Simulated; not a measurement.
# Cd4Mg4, r2SCAN: a self-consistent calculation at fixed positions

Program: an electronic-structure code (development build), plane waves with its own PAW datasets. The cell is a known structure type with other elements put in, at an estimated volume, with no exact symmetry. It was generated, and needn't be a real material.

## Input

Lengths are in Å, energies in eV and positions fractional. Keys for the starting density, mixing and convergence are left out.

```yaml
crystal:
  lattice:
    - [5.16643127, 3.34009724, 0.00811964]
    - [-5.16616866, 3.33969166, -0.00347883]
    - [0.00611407, 0.00379417, 5.45912987]
  atoms:
    - { symbol: Cd, position: [0.6262, 0.367244, 0.199607] }
    - { symbol: Cd, position: [0.122949, 0.866496, 0.186525] }
    - { symbol: Cd, position: [0.870888, 0.110947, 0.830539] }
    - { symbol: Cd, position: [0.372193, 0.623829, 0.835965] }
    - { symbol: Mg, position: [0.341266, 0.109387, 0.681235] }
    - { symbol: Mg, position: [0.860258, 0.638922, 0.695952] }
    - { symbol: Mg, position: [0.116029, 0.376414, 0.32156] }
    - { symbol: Mg, position: [0.614848, 0.86271, 0.302601] }
kpoints:
  mp_grid: { grid: [3, 3, 4], shift: [0.5, 0.5, 0.5] }
magnetization:
  spin_polarized: false
scf:
  occupations: { method: fermi_dirac }
  lower_state_search: "off"
hamiltonian:
  pseudopotentials: { kind: paw }
  xc: r2scan
basis:
  ecutwfc: 500
```

## Result

- Free energy: -40778.8343 eV per cell, -5097.3543 eV per atom (its zero depends on the PAW datasets)
- Energy extrapolated to zero smearing: -40778.8129 eV per cell
- Valence electrons: 120
- k-points at the start of the run: 18
- Spin: not polarised

Electrons near each atom are the smooth valence density's integral over a sphere (radii in Å: Cd 1.40, Mg 1.40). The spheres may overlap, only waves up to 11 Å⁻¹ are summed, and the values aren't ionic charges.

| Atom | Electrons |
|---|---|
| Cd 1 | 18.71 |
| Cd 2 | 18.73 |
| Cd 3 | 18.71 |
| Cd 4 | 18.72 |
| Mg 5 | 8.75 |
| Mg 6 | 8.76 |
| Mg 7 | 8.75 |
| Mg 8 | 8.77 |

Long-wave Fourier components of the smooth valence density, as the integral over the cell of the density times exp(-iG·r), in electrons:

| h k l | d, Å | Re | Im |
|---|---|---|---|
| 1 0 0 | 5.610 | 0.95 | -0.31 |
| 0 1 0 | 5.609 | 1.49 | 2.78 |
| 0 0 1 | 5.459 | 16.6 | -2.41 |
| 1 -1 0 | 5.166 | 1.31 | 0.19 |
| 1 0 1 | 3.917 | 0.80 | 1.67 |
| 0 1 -1 | 3.912 | 2.17 | -0.03 |
| 0 1 1 | 3.912 | -0.60 | 4.49 |
| 1 0 -1 | 3.908 | -0.71 | -1.10 |
| 1 -1 1 | 3.757 | -27.6 | 9.07 |
| 1 -1 -1 | 3.748 | 26.0 | -0.09 |
| 1 1 0 | 3.340 | 28.5 | -0.13 |
| 2 -1 0 | 3.061 | 0.39 | 0.23 |
| 1 -2 0 | 3.061 | 1.43 | -1.02 |
| 1 1 1 | 2.851 | 32.7 | 1.08 |

This state isn't known to be the ground state.
